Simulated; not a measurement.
# Sb2Mn2Eu, a composed functional: a self-consistent calculation at fixed positions

Program: an electronic-structure code (development build), plane waves with its own PAW datasets. The cell is strained, with displaced atoms. It was generated, and needn't be a real material.

## Input

Lengths are in Å, energies in eV and positions fractional. Keys for the starting density, mixing and convergence are left out.

```yaml
crystal:
  lattice:
    - [4.595673, 0.043088, 0.000809]
    - [-2.260521, 3.853099, -0.013641]
    - [0.001356, -0.025618, 7.650906]
  atoms:
    - { symbol: Sb, position: [0.359622, 0.649186, 0.26429] }
    - { symbol: Sb, position: [0.674986, 0.333382, 0.7347] }
    - { symbol: Mn, position: [0.293607, 0.621638, 0.59994] }
    - { symbol: Mn, position: [0.673248, 0.374121, 0.381828] }
    - { symbol: Eu, position: [0.987688, 0.934668, 0.004489] }
kpoints:
  mp_grid: { grid: [5, 5, 3], shift: [0.0, 0.0, 0.5] }
magnetization:
  spin_polarized: false
scf:
  occupations: { method: fermi_dirac }
  lower_state_search: "off"
hamiltonian:
  pseudopotentials: { kind: paw }
  xc: { exchange: b88, correlation: pbe }
basis:
  ecutwfc: 420
```

## Result

- Free energy: -29608.4283 eV per cell, -5921.6857 eV per atom (its zero depends on the PAW datasets)
- Energy extrapolated to zero smearing: -29607.8208 eV per cell
- Valence electrons: 77
- k-points at the start of the run: 38
- Spin: not polarised

Electrons near each atom are the smooth valence density's integral over a sphere (radii in Å: Sb 1.40, Mn 1.40, Eu 1.40). The spheres may overlap, only waves up to 11 Å⁻¹ are summed, and the values aren't ionic charges.

| Atom | Electrons |
|---|---|
| Sb 1 | 13.26 |
| Sb 2 | 13.18 |
| Mn 3 | 14.16 |
| Mn 4 | 14.21 |
| Eu 5 | 14.68 |

Long-wave Fourier components of the smooth valence density, as its integral over the cell times exp(-iG·r), in electrons:

| h k l | d, Å | Re | Im |
|---|---|---|---|
| 0 0 1 | 7.651 | -9.12 | -1.69 |
| 1 0 0 | 3.986 | -8.83 | 1.30 |
| 1 -1 0 | 3.920 | -6.61 | -3.32 |
| 0 1 0 | 3.874 | -17.9 | 3.82 |
| 0 0 2 | 3.825 | -4.63 | -0.25 |
| 1 0 -1 | 3.539 | 21.6 | -1.16 |
| 1 0 1 | 3.530 | 14.8 | 5.42 |
| 1 -1 1 | 3.494 | 22.4 | -7.84 |
| 1 -1 -1 | 3.483 | 13.0 | 0.32 |
| 0 1 -1 | 3.466 | 16.6 | 2.80 |
| 0 1 1 | 3.447 | 29.8 | 5.21 |
| 1 0 -2 | 2.764 | 31.6 | 0.32 |
| 1 0 2 | 2.756 | 1.48 | -5.20 |
| 1 -1 2 | 2.743 | 27.6 | -0.57 |

This state isn't known to be the ground state.
